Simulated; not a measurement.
# Cu4La, r2SCAN: a self-consistent calculation at fixed positions

Program: an electronic-structure code (development build), plane waves with its own PAW datasets. The cell is a known structure type with other elements put in, at an estimated volume. It was generated, and needn't be a real material.

## Input

Lengths are in Å, energies in eV and positions fractional. Keys for the starting density, mixing and convergence are left out.

```yaml
crystal:
  lattice:
    - [0.0, 0.0, 4.030634]
    - [3.212437, -3.212437, 2.015317]
    - [3.212437, 3.212437, -2.015317]
  atoms:
    - { symbol: Cu, position: [0.4, 0.8, 0.6] }
    - { symbol: Cu, position: [0.2, 0.4, 0.8] }
    - { symbol: Cu, position: [0.6, 0.2, 0.4] }
    - { symbol: Cu, position: [0.8, 0.6, 0.2] }
    - { symbol: La, position: [0.0, 0.0, 0.0] }
kpoints:
  mp_grid: { grid: [5, 4, 4], shift: [0.5, 0.5, 0.5] }
magnetization:
  spin_polarized: false
scf:
  occupations: { method: fermi_dirac }
  lower_state_search: "off"
hamiltonian:
  pseudopotentials: { kind: paw }
  xc: r2scan
basis:
  ecutwfc: 500
```

## Result

- Free energy: -32788.8225 eV per cell, -6557.7645 eV per atom (its zero depends on the PAW datasets)
- Energy extrapolated to zero smearing: -32788.7979 eV per cell
- Valence electrons: 87
- k-points at the start of the run: 40
- Spin: not polarised

Electrons near each atom are the smooth valence density's integral over a sphere (radii in Å: Cu 1.40, La 1.40). The spheres may overlap, only waves up to 11 Å⁻¹ are summed, and the values aren't ionic charges.

| Atom | Electrons |
|---|---|
| Cu 1 | 18.30 |
| Cu 2 | 18.30 |
| Cu 3 | 18.30 |
| Cu 4 | 18.30 |
| La 5 | 8.24 |

Long-wave Fourier components of the smooth valence density, as the integral over the cell of the density times exp(-iG·r), in electrons:

| h k l | d, Å | Re | Im |
|---|---|---|---|
| 0 0 1 | 4.543 | -9.95 | 0.00 |
| 0 1 0 | 4.543 | -9.95 | 0.00 |
| 1 0 0 | 3.414 | -10.6 | 0.00 |
| 1 0 -1 | 3.414 | -10.6 | 0.00 |
| 1 1 0 | 3.414 | -10.5 | 0.00 |
| 1 1 -1 | 3.414 | -10.5 | 0.00 |
| 0 1 1 | 3.212 | -10.6 | 0.00 |
| 0 1 -1 | 3.212 | -10.6 | 0.00 |
| 1 0 1 | 2.340 | 53.2 | 0.00 |
| 1 0 -2 | 2.340 | -10.3 | 0.00 |
| 1 1 1 | 2.340 | -10.3 | 0.00 |
| 1 1 -2 | 2.340 | 53.2 | 0.00 |
| 1 2 0 | 2.340 | 53.2 | 0.00 |
| 1 2 -1 | 2.340 | -10.3 | 0.00 |

This state isn't known to be the ground state.
